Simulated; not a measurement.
# P2, PBE: a self-consistent calculation at fixed positions

Program: an electronic-structure code (development build), plane waves with its own PAW datasets. The system is an isolated atom, molecule or cluster in a periodic box.

## Input

Lengths are in Å, energies in eV and positions fractional. Keys for the starting density, mixing and convergence are left out.

```yaml
crystal:
  lattice:
    - [10.808658, 0.0, 0.0]
    - [0.0, 11.007039, 0.0]
    - [0.0, 0.0, 8.265696]
  atoms:
    - { symbol: P, position: [0.654839, 0.508264, 0.422782] }
    - { symbol: P, position: [0.530517, 0.366864, 0.217424] }
kpoints:
  mp_grid: { grid: [1, 1, 1], shift: [0.0, 0.0, 0.0] }
magnetization:
  spin_polarized: false
scf:
  occupations: { method: fermi_dirac }
  lower_state_search: "off"
hamiltonian:
  pseudopotentials: { kind: paw }
  xc: pbe
basis:
  ecutwfc: 420
```

## Result

- Free energy: -1506.0018 eV per cell, -753.0009 eV per atom (its zero depends on the PAW datasets)
- Energy extrapolated to zero smearing: -1505.9952 eV per cell
- Valence electrons: 10
- k-points at the start of the run: 1
- Spin: not polarised

Electrons near each atom are the smooth valence density's integral over a sphere (radii in Å: P 1.39). The spheres may overlap, only waves up to 11 Å⁻¹ are summed, and the values aren't ionic charges.

| Atom | Electrons |
|---|---|
| P 1 | 3.74 |
| P 2 | 3.74 |

Long-wave Fourier components of the smooth valence density, as its integral over the cell times exp(-iG·r), in electrons:

| h k l | d, Å | Re | Im |
|---|---|---|---|
| 0 1 0 | 11.007 | -7.69 | -3.18 |
| 1 0 0 | 10.809 | -7.09 | 4.66 |
| 0 0 1 | 8.266 | -2.96 | -6.27 |
| 1 1 0 | 7.712 | 5.64 | -1.08 |
| 1 -1 0 | 7.712 | 4.71 | -6.94 |
| 0 1 1 | 6.610 | 0.18 | 3.81 |
| 0 1 -1 | 6.610 | 5.73 | -5.21 |
| 1 0 1 | 6.566 | 3.55 | 2.17 |
| 1 0 -1 | 6.566 | -1.08 | -7.55 |
| 1 1 1 | 5.639 | -0.53 | -0.73 |
| 1 1 -1 | 5.639 | -1.76 | 6.90 |
| 1 -1 1 | 5.639 | -5.98 | -0.94 |
| 1 -1 -1 | 5.639 | 2.85 | 4.82 |
| 0 2 0 | 5.503 | 3.24 | 3.23 |

This state isn't known to be the ground state.
